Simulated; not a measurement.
# SnTaO3, r2SCAN: a self-consistent calculation at fixed positions

Program: an electronic-structure code (development build), plane waves with its own PAW datasets. The cell matches entry 1001775 of the Crystallography Open Database, at 0.975 times its volume per atom.

## Input

Lengths are in Å, energies in eV and positions fractional. Keys for the starting density, mixing and convergence are left out.

```yaml
crystal:
  lattice:
    - [3.84777, 0.0, 0.0]
    - [0.0, 3.84777, 0.0]
    - [0.0, 0.0, 3.84777]
  atoms:
    - { symbol: Sn, position: [0.0, 0.0, 0.0] }
    - { symbol: Ta, position: [0.5, 0.5, 0.5] }
    - { symbol: O, position: [0.0, 0.5, 0.5] }
    - { symbol: O, position: [0.5, 0.0, 0.5] }
    - { symbol: O, position: [0.5, 0.5, 0.0] }
kpoints:
  mp_grid: { grid: [5, 5, 5], shift: [0.0, 0.0, 0.0] }
magnetization:
  spin_polarized: false
scf:
  occupations: { method: gaussian, width: 0.0109 }
  lower_state_search: "off"
hamiltonian:
  pseudopotentials: { kind: paw }
  xc: r2scan
basis:
  ecutwfc: 500
```

## Result

- Free energy: -17690.0690 eV per cell, -3538.0138 eV per atom (its zero depends on the PAW datasets)
- Energy extrapolated to zero smearing: -17690.0686 eV per cell
- Valence electrons: 45
- k-points at the start of the run: 10
- Spin: not polarised

Electrons near each atom are the smooth valence density's integral over a sphere (radii in Å: Sn 1.40, Ta 1.40, O 0.95). The spheres may overlap, only waves up to 11 Å⁻¹ are summed, and the values aren't ionic charges.

| Atom | Electrons |
|---|---|
| Sn 1 | 12.06 |
| Ta 2 | 12.61 |
| O 3 | 5.90 |
| O 4 | 5.90 |
| O 5 | 5.90 |

Long-wave Fourier components of the smooth valence density, as its integral over the cell times exp(-iG·r), in electrons:

| h k l | d, Å | Re | Im |
|---|---|---|---|
| 0 0 1 | 3.848 | -3.62 | 0.00 |
| 0 1 0 | 3.848 | -3.62 | 0.00 |
| 1 0 0 | 3.848 | -3.62 | 0.00 |
| 0 1 1 | 2.721 | 9.02 | 0.00 |
| 0 1 -1 | 2.721 | 9.02 | 0.00 |
| 1 0 1 | 2.721 | 9.02 | 0.00 |
| 1 0 -1 | 2.721 | 9.02 | 0.00 |
| 1 1 0 | 2.721 | 9.02 | 0.00 |
| 1 -1 0 | 2.721 | 9.02 | 0.00 |
| 1 1 1 | 2.221 | 12.2 | 0.00 |
| 1 1 -1 | 2.221 | 12.2 | 0.00 |
| 1 -1 1 | 2.221 | 12.2 | 0.00 |
| 1 -1 -1 | 2.221 | 12.2 | 0.00 |
| 0 0 2 | 1.924 | 17.0 | 0.00 |

This state isn't known to be the ground state.
